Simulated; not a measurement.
# SiAu2Se4Cd, a composed functional: a self-consistent calculation at fixed positions

Program: an electronic-structure code (development build), plane waves with its own PAW datasets. The cell is a known structure type with other elements put in, at an estimated volume, with no exact symmetry. It was generated, and needn't be a real material.

## Input

Lengths are in Å, energies in eV and positions fractional. Keys for the starting density, mixing and convergence are left out.

```yaml
crystal:
  lattice:
    - [0.01461543, 5.88581046, 0.00114706]
    - [5.89124941, 0.01461543, -0.00221247]
    - [2.95505972, 2.94910973, -5.65159675]
  atoms:
    - { symbol: Si, position: [0.51103, 0.48497, 0.052325] }
    - { symbol: Au, position: [0.252079, 0.738855, 0.522454] }
    - { symbol: Au, position: [0.776192, 0.3026, 0.514824] }
    - { symbol: Se, position: [0.370786, 0.434247, 0.673975] }
    - { symbol: Se, position: [0.616654, 0.136392, 0.273529] }
    - { symbol: Se, position: [0.88363, 0.917183, 0.718185] }
    - { symbol: Se, position: [0.092744, 0.569134, 0.290137] }
    - { symbol: Cd, position: [0.96759, 0.993921, 0.01312] }
kpoints:
  mp_grid: { grid: [4, 4, 3], shift: [0.5, 0.5, 0.0] }
magnetization:
  spin_polarized: false
scf:
  occupations: { method: fermi_dirac, width: 0.0389 }
  lower_state_search: "off"
hamiltonian:
  pseudopotentials: { kind: paw }
  xc: { exchange: { b88: 0.54, slater: 0.46 }, correlation: lyp }
basis:
  ecutwfc: 420
```

## Result

- Free energy: -56425.7759 eV per cell, -7053.2220 eV per atom (its zero depends on the PAW datasets)
- Energy extrapolated to zero smearing: -56425.7724 eV per cell
- Valence electrons: 126
- k-points at the start of the run: 24
- Spin: not polarised

Electrons near each atom are the smooth valence density's integral over a sphere (radii in Å: Si 1.40, Au 1.40, Se 1.40, Cd 1.40). The spheres may overlap, only waves up to 11 Å⁻¹ are summed, and the values aren't ionic charges.

| Atom | Electrons |
|---|---|
| Si 1 | 3.06 |
| Au 2 | 18.51 |
| Au 3 | 18.58 |
| Se 4 | 16.05 |
| Se 5 | 15.20 |
| Se 6 | 15.20 |
| Se 7 | 15.99 |
| Cd 8 | 18.79 |

Long-wave Fourier components of the smooth valence density, as its integral over the cell times exp(-iG·r), in electrons:

| h k l | d, Å | Re | Im |
|---|---|---|---|
| 0 0 1 | 5.651 | -27.3 | 0.34 |
| 0 1 1 | 5.226 | 18.9 | 3.39 |
| 0 1 0 | 5.223 | 4.18 | -2.06 |
| 1 0 0 | 5.221 | 18.8 | 4.22 |
| 1 0 1 | 5.220 | 15.8 | 7.31 |
| 1 1 1 | 4.174 | -9.59 | 12.8 |
| 1 -1 0 | 4.154 | -12.3 | 9.11 |
| 1 1 2 | 3.358 | 42.3 | -54.2 |
| 1 1 0 | 3.357 | 41.0 | 41.6 |
| 1 -1 -1 | 3.348 | 43.8 | -38.2 |
| 1 -1 1 | 3.345 | 31.8 | 39.1 |
| 0 1 2 | 3.175 | 6.90 | 3.44 |
| 1 0 -1 | 3.174 | 9.24 | 5.75 |
| 0 1 -1 | 3.173 | 27.9 | -0.85 |

This state isn't known to be the ground state.
